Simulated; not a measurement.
# F3La, PBE: a self-consistent calculation at fixed positions

Program: an electronic-structure code (development build), plane waves with its own PAW datasets. The cell is strained, with displaced atoms. It was generated, and needn't be a real material.

## Input

Lengths are in Å, energies in eV and positions fractional. Keys for the starting density, mixing and convergence are left out.

```yaml
crystal:
  lattice:
    - [-0.030832, 3.690396, 0.041576]
    - [3.750229, -0.030832, -0.025751]
    - [1.882163, 1.793512, -3.193878]
  atoms:
    - { symbol: F, position: [0.328135, 0.799196, 0.385639] }
    - { symbol: F, position: [0.711511, 0.2345, 0.517997] }
    - { symbol: La, position: [0.937639, 0.046092, 0.008968] }
    - { symbol: F, position: [0.516798, 0.485889, 0.023366] }
kpoints:
  mp_grid: { grid: [6, 6, 6], shift: [0.5, 0.5, 0.0] }
magnetization:
  spin_polarized: false
scf:
  occupations: { method: fermi_dirac }
  lower_state_search: "off"
hamiltonian:
  pseudopotentials: { kind: paw }
  xc: pbe
basis:
  ecutwfc: 420
```

## Result

- Free energy: -8680.9685 eV per cell, -2170.2421 eV per atom (its zero depends on the PAW datasets)
- Energy extrapolated to zero smearing: -8680.9685 eV per cell
- Valence electrons: 32
- k-points at the start of the run: 108
- Spin: not polarised

Electrons near each atom are the smooth valence density's integral over a sphere (radii in Å: F 0.96, La 1.40). The spheres may overlap, only waves up to 11 Å⁻¹ are summed, and the values aren't ionic charges.

| Atom | Electrons |
|---|---|
| F 1 | 6.86 |
| F 2 | 6.80 |
| La 3 | 8.47 |
| F 4 | 6.78 |

Long-wave Fourier components of the smooth valence density, as its integral over the cell times exp(-iG·r), in electrons:

| h k l | d, Å | Re | Im |
|---|---|---|---|
| 0 1 1 | 3.255 | 0.99 | -0.75 |
| 1 0 0 | 3.228 | -5.57 | 2.88 |
| 0 1 0 | 3.216 | 0.95 | -2.09 |
| 0 0 1 | 3.201 | 0.23 | -4.17 |
| 1 0 1 | 3.166 | -1.89 | 2.75 |
| 1 -1 0 | 2.651 | -2.51 | 1.23 |
| 1 1 1 | 2.609 | -1.83 | -1.42 |
| 1 -1 -1 | 2.068 | 12.1 | -1.36 |
| 1 1 0 | 2.029 | 12.3 | -1.53 |
| 1 -1 1 | 2.017 | 12.6 | 1.71 |
| 1 1 2 | 2.016 | 12.7 | 1.62 |
| 0 2 1 | 1.875 | 12.0 | 0.17 |
| 0 1 2 | 1.866 | -6.45 | -1.75 |
| 1 0 -1 | 1.865 | 2.07 | -1.84 |

This state isn't known to be the ground state.
